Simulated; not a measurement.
# Pd2LaAl3, PBE: a self-consistent calculation at fixed positions

Program: an electronic-structure code (development build), plane waves with its own PAW datasets. The cell is a slab in vacuum. It was generated, and needn't be a real material.

## Input

Lengths are in Å, energies in eV and positions fractional. Keys for the starting density, mixing and convergence are left out.

```yaml
crystal:
  lattice:
    - [5.394571, 0.0, 0.0]
    - [-2.46374, 6.552509, 0.0]
    - [0.0, 0.0, 10.966319]
  atoms:
    - { symbol: Pd, position: [0.55623, 0.106511, 0.154367] }
    - { symbol: Pd, position: [0.15453, 0.243355, 0.260406] }
    - { symbol: La, position: [0.971224, 0.917942, 0.005923] }
    - { symbol: Al, position: [0.929576, 0.403474, 0.031772] }
    - { symbol: Al, position: [0.523559, 0.396615, 0.035545] }
    - { symbol: Al, position: [0.26394, 0.598034, 0.21066] }
kpoints:
  mp_grid: { grid: [4, 3, 1], shift: [0.0, 0.0, 0.0] }
magnetization:
  spin_polarized: false
scf:
  occupations: { method: fermi_dirac }
  lower_state_search: "off"
hamiltonian:
  pseudopotentials: { kind: paw }
  xc: pbe
basis:
  ecutwfc: 420
```

## Result

- Free energy: -21804.5709 eV per cell, -3634.0951 eV per atom (its zero depends on the PAW datasets)
- Energy extrapolated to zero smearing: -21804.4817 eV per cell
- Valence electrons: 56
- k-points at the start of the run: 7
- Spin: not polarised

Electrons near each atom are the smooth valence density's integral over a sphere (radii in Å: Pd 1.40, La 1.40, Al 1.40). The spheres may overlap, only waves up to 11 Å⁻¹ are summed, and the values aren't ionic charges.

| Atom | Electrons |
|---|---|
| Pd 1 | 17.12 |
| Pd 2 | 17.09 |
| La 3 | 8.07 |
| Al 4 | 2.09 |
| Al 5 | 2.10 |
| Al 6 | 1.84 |

Long-wave Fourier components of the smooth valence density, as the integral over the cell of the density times exp(-iG·r), in electrons:

| h k l | d, Å | Re | Im |
|---|---|---|---|
| 0 0 1 | 10.966 | 24.5 | -35.9 |
| 0 1 0 | 6.553 | 15.4 | -23.8 |
| 0 1 1 | 5.625 | -12.8 | -11.9 |
| 0 1 -1 | 5.625 | 33.3 | 6.47 |
| 0 0 2 | 5.483 | -11.6 | -15.8 |
| 1 0 0 | 5.049 | 0.90 | -6.61 |
| 1 -1 0 | 4.924 | 3.64 | 1.43 |
| 1 0 1 | 4.587 | -11.1 | 8.36 |
| 1 0 -1 | 4.587 | 7.08 | 2.39 |
| 1 -1 1 | 4.492 | 1.62 | -6.21 |
| 1 -1 -1 | 4.492 | -8.08 | -5.23 |
| 0 1 2 | 4.205 | -6.58 | 8.84 |
| 0 1 -2 | 4.205 | 6.30 | 28.1 |
| 1 0 2 | 3.714 | 7.82 | 24.0 |

This state isn't known to be the ground state.
